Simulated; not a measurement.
# O6Te2, r2SCAN: a self-consistent calculation at fixed positions

Program: an electronic-structure code (development build), plane waves with its own PAW datasets. The cell is disordered. It was generated, and needn't be a real material.

## Input

Lengths are in Å, energies in eV and positions fractional. Keys for the starting density, mixing and convergence are left out.

```yaml
crystal:
  lattice:
    - [4.4685, 0.22593, 0.747356]
    - [-0.774229, 5.032578, 0.399313]
    - [0.248643, -0.225999, 4.331949]
  atoms:
    - { symbol: O, position: [0.655848, 0.458935, 0.447138] }
    - { symbol: O, position: [0.184936, 0.094505, 0.08666] }
    - { symbol: O, position: [0.387995, 0.746352, 0.506806] }
    - { symbol: O, position: [0.700906, 0.674066, 0.824145] }
    - { symbol: O, position: [0.831881, 0.924483, 0.38527] }
    - { symbol: O, position: [0.210848, 0.276316, 0.47536] }
    - { symbol: Te, position: [0.732365, 0.165571, 0.883159] }
    - { symbol: Te, position: [0.14482, 0.604212, 0.065287] }
kpoints:
  mp_grid: { grid: [4, 4, 4], shift: [0.0, 0.0, 0.5] }
magnetization:
  spin_polarized: false
scf:
  occupations: { method: methfessel_paxton, width: 0.1601 }
  lower_state_search: "off"
hamiltonian:
  pseudopotentials: { kind: paw }
  xc: r2scan
basis:
  ecutwfc: 500
```

## Result

- Free energy: -17377.9572 eV per cell, -2172.2447 eV per atom (its zero depends on the PAW datasets)
- Energy extrapolated to zero smearing: -17377.9540 eV per cell
- Valence electrons: 68
- k-points at the start of the run: 32
- Spin: not polarised

Electrons near each atom are the smooth valence density's integral over a sphere (radii in Å: O 0.95, Te 1.40). The spheres may overlap, only waves up to 11 Å⁻¹ are summed, and the values aren't ionic charges.

| Atom | Electrons |
|---|---|
| O 1 | 5.33 |
| O 2 | 5.44 |
| O 3 | 5.33 |
| O 4 | 5.43 |
| O 5 | 5.35 |
| O 6 | 5.34 |
| Te 7 | 13.58 |
| Te 8 | 13.56 |

Long-wave Fourier components of the smooth valence density, as its integral over the cell times exp(-iG·r), in electrons:

| h k l | d, Å | Re | Im |
|---|---|---|---|
| 0 1 0 | 5.084 | -3.07 | -0.27 |
| 1 0 0 | 4.408 | 3.43 | 3.05 |
| 0 0 1 | 4.237 | 7.03 | -0.52 |
| 1 -1 0 | 3.496 | -3.90 | 7.12 |
| 1 0 1 | 3.459 | -3.82 | -7.07 |
| 0 1 1 | 3.318 | 3.99 | -0.20 |
| 0 1 -1 | 3.196 | -2.37 | -3.08 |
| 1 1 0 | 3.186 | 5.59 | 5.49 |
| 1 -1 1 | 2.918 | -15.9 | -3.98 |
| 1 1 1 | 2.805 | 3.85 | 11.8 |
| 1 0 -1 | 2.765 | 18.5 | 4.93 |
| 0 2 0 | 2.542 | -4.50 | -15.1 |
| 1 -1 -1 | 2.519 | -10.9 | 2.74 |
| 1 1 -1 | 2.348 | -1.04 | 6.39 |

This state isn't known to be the ground state.
